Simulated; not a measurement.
# Ca8F15, r2SCAN: a self-consistent calculation at fixed positions

Program: an electronic-structure code (development build), plane waves with its own PAW datasets. The cell is a crystal's, with a point defect. It was generated, and needn't be a real material.

## Input

Lengths are in Å, energies in eV and positions fractional. Keys for the starting density, mixing and convergence are left out.

```yaml
crystal:
  lattice:
    - [0.0, 5.5418355, 5.5418355]
    - [5.5418355, 0.0, 5.5418355]
    - [5.5418355, 5.5418355, 0.0]
  atoms:
    - { symbol: Ca, position: [0.005806101, 0.005806101, 0.005806101], spin: 0.25 }
    - { symbol: Ca, position: [0.005806101, 0.005806101, 0.482581698], spin: 0.25 }
    - { symbol: Ca, position: [0.005806101, 0.482581698, 0.005806101], spin: 0.25 }
    - { symbol: Ca, position: [0.0, 0.5, 0.5] }
    - { symbol: Ca, position: [0.482581698, 0.005806101, 0.005806101], spin: 0.25 }
    - { symbol: Ca, position: [0.5, 0.0, 0.5] }
    - { symbol: Ca, position: [0.5, 0.5, 0.0] }
    - { symbol: Ca, position: [0.5, 0.5, 0.5] }
    - { symbol: F, position: [0.125, 0.125, 0.125] }
    - { symbol: F, position: [0.125, 0.125, 0.625] }
    - { symbol: F, position: [0.125, 0.625, 0.125] }
    - { symbol: F, position: [0.125, 0.625, 0.625] }
    - { symbol: F, position: [0.625, 0.125, 0.125] }
    - { symbol: F, position: [0.625, 0.125, 0.625] }
    - { symbol: F, position: [0.625, 0.625, 0.125] }
    - { symbol: F, position: [0.625, 0.625, 0.625] }
    - { symbol: F, position: [0.375, 0.375, 0.375] }
    - { symbol: F, position: [0.375, 0.375, 0.875] }
    - { symbol: F, position: [0.375, 0.875, 0.375] }
    - { symbol: F, position: [0.375, 0.875, 0.875] }
    - { symbol: F, position: [0.875, 0.375, 0.375] }
    - { symbol: F, position: [0.875, 0.375, 0.875] }
    - { symbol: F, position: [0.875, 0.875, 0.375] }
kpoints:
  mp_grid: { grid: [3, 3, 3], shift: [0.0, 0.0, 0.0] }
magnetization:
  spin_polarized: true
scf:
  occupations: { method: fermi_dirac, width: 0.0216 }
hamiltonian:
  pseudopotentials: { kind: paw }
  xc: r2scan
basis:
  ecutwfc: 500
```

## Result

- Free energy: -26770.6807 eV per cell, -1163.9426 eV per atom (its zero depends on the PAW datasets)
- Energy extrapolated to zero smearing: -26770.6807 eV per cell
- Valence electrons: 185
- k-points at the start of the run: 4
- Spin: collinear
- Total spin moment of the cell: about 1.0 μB

Electrons near each atom are the smooth valence density's integral over a sphere (radii in Å: Ca 1.40, F 0.96). The spheres may overlap, only waves up to 11 Å⁻¹ are summed, and the values aren't ionic charges. The spin moments are the program's own, from other spheres that don't overlap.

| Atom | Electrons | Spin moment, μB |
|---|---|---|
| Ca 1 | 8.44 | 0.02 |
| Ca 2 | 8.44 | 0.02 |
| Ca 3 | 8.44 | 0.02 |
| Ca 4 | 8.42 | 0.00 |
| Ca 5 | 8.44 | 0.02 |
| Ca 6 | 8.42 | 0.00 |
| Ca 7 | 8.42 | 0.00 |
| Ca 8 | 8.42 | 0.00 |
| F 9 | 6.79 | 0.01 |
| F 10 | 6.75 | 0.01 |
| F 11 | 6.75 | 0.01 |
| F 12 | 6.75 | 0.01 |
| F 13 | 6.75 | 0.01 |
| F 14 | 6.75 | 0.01 |
| F 15 | 6.75 | 0.01 |
| F 16 | 6.76 | 0.00 |
| F 17 | 6.76 | 0.00 |
| F 18 | 6.76 | 0.00 |
| F 19 | 6.76 | 0.00 |
| F 20 | 6.76 | 0.00 |
| F 21 | 6.76 | 0.00 |
| F 22 | 6.76 | 0.00 |
| F 23 | 6.76 | 0.00 |

Long-wave Fourier components of the smooth valence density, as its integral over the cell times exp(-iG·r), in electrons:

| h k l | d, Å | Re | Im |
|---|---|---|---|
| 0 0 1 | 6.399 | -4.67 | -6.45 |
| 0 1 0 | 6.399 | -4.67 | -6.45 |
| 1 0 0 | 6.399 | -4.67 | -6.45 |
| 1 1 1 | 6.399 | 4.67 | -6.45 |
| 0 1 1 | 5.542 | 0.00 | -8.75 |
| 1 0 1 | 5.542 | 0.00 | -8.75 |
| 1 1 0 | 5.542 | 0.00 | -8.75 |
| 0 1 -1 | 3.919 | -5.93 | 0.00 |
| 1 0 -1 | 3.919 | -5.93 | 0.00 |
| 1 1 2 | 3.919 | 5.93 | 0.00 |
| 1 2 1 | 3.919 | 5.93 | 0.00 |
| 1 -1 0 | 3.919 | -5.93 | 0.00 |
| 2 1 1 | 3.919 | 5.93 | 0.00 |
| 0 1 2 | 3.342 | 3.90 | -4.53 |

This state isn't known to be the ground state.
